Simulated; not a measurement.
# Ba4Te4Se4Ge2, a composed functional: a self-consistent calculation at fixed positions

Program: an electronic-structure code (development build), plane waves with its own PAW datasets. The cell is a slab in vacuum. It was generated, and needn't be a real material.

## Input

Lengths are in Å, energies in eV and positions fractional. Keys for the starting density, mixing and convergence are left out.

```yaml
crystal:
  lattice:
    - [9.257095, 0.0, 0.0]
    - [-2.456575, -10.004308, 0.0]
    - [0.0, 0.0, 12.335189]
  atoms:
    - { symbol: Ba, position: [0.031531, 0.337368, 0.075443] }
    - { symbol: Ba, position: [0.906631, 0.845706, 0.082393] }
    - { symbol: Te, position: [0.345846, 0.51481, 0.230189] }
    - { symbol: Te, position: [0.479512, 0.143134, 0.330075] }
    - { symbol: Se, position: [0.15045, 0.835405, 0.284711] }
    - { symbol: Se, position: [0.73363, 0.089455, 0.081001] }
    - { symbol: Se, position: [0.676587, 0.833083, 0.280015] }
    - { symbol: Se, position: [0.214156, 0.091041, 0.074435] }
    - { symbol: Ge, position: [0.608748, 0.595976, 0.299478] }
    - { symbol: Ge, position: [0.211064, 0.065004, 0.268796] }
    - { symbol: Ba, position: [0.533188, 0.332034, 0.068164] }
    - { symbol: Ba, position: [0.421104, 0.855922, 0.090745] }
    - { symbol: Te, position: [0.820692, 0.508006, 0.219798] }
    - { symbol: Te, position: [0.005822, 0.160608, 0.347752] }
kpoints:
  mp_grid: { grid: [2, 2, 1], shift: [0.0, 0.5, 0.0] }
magnetization:
  spin_polarized: false
scf:
  occupations: { method: cold, width: 0.0873 }
  lower_state_search: "off"
hamiltonian:
  pseudopotentials: { kind: paw }
  xc: { exchange: r2scan, correlation: pbesol }
basis:
  ecutwfc: 500
```

## Result

- Free energy: -82480.8400 eV per cell, -5891.4886 eV per atom (its zero depends on the PAW datasets)
- Energy extrapolated to zero smearing: -82480.8293 eV per cell
- Valence electrons: 196
- k-points at the start of the run: 2
- Spin: not polarised

Electrons near each atom are the smooth valence density's integral over a sphere (radii in Å: Ba 1.40, Te 1.40, Se 1.40, Ge 1.40). The spheres may overlap, only waves up to 11 Å⁻¹ are summed, and the values aren't ionic charges.

| Atom | Electrons |
|---|---|
| Ba 1 | 7.31 |
| Ba 2 | 7.32 |
| Te 3 | 14.16 |
| Te 4 | 14.07 |
| Se 5 | 15.06 |
| Se 6 | 14.97 |
| Se 7 | 14.99 |
| Se 8 | 15.14 |
| Ge 9 | 12.88 |
| Ge 10 | 13.12 |
| Ba 11 | 7.32 |
| Ba 12 | 7.30 |
| Te 13 | 14.18 |
| Te 14 | 14.07 |

Long-wave Fourier components of the smooth valence density, as its integral over the cell times exp(-iG·r), in electrons:

| h k l | d, Å | Re | Im |
|---|---|---|---|
| 0 0 1 | 12.335 | 35.5 | -147 |
| 0 1 0 | 10.004 | 32.2 | -11.5 |
| 1 0 0 | 8.990 | -5.33 | -3.34 |
| 0 1 1 | 7.770 | 11.3 | -25.2 |
| 0 1 -1 | 7.770 | 6.45 | 5.38 |
| 1 -1 0 | 7.656 | 26.5 | -12.3 |
| 1 0 1 | 7.265 | -1.55 | 8.85 |
| 1 0 -1 | 7.265 | 5.73 | -4.34 |
| 1 -1 1 | 6.505 | -17.1 | -22.1 |
| 1 -1 -1 | 6.505 | 7.51 | 24.4 |
| 0 0 2 | 6.168 | -55.6 | -11.3 |
| 1 1 0 | 6.012 | 1.14 | -26.0 |
| 1 1 1 | 5.404 | -23.7 | 4.84 |
| 1 1 -1 | 5.404 | 23.6 | 6.15 |

This state isn't known to be the ground state.
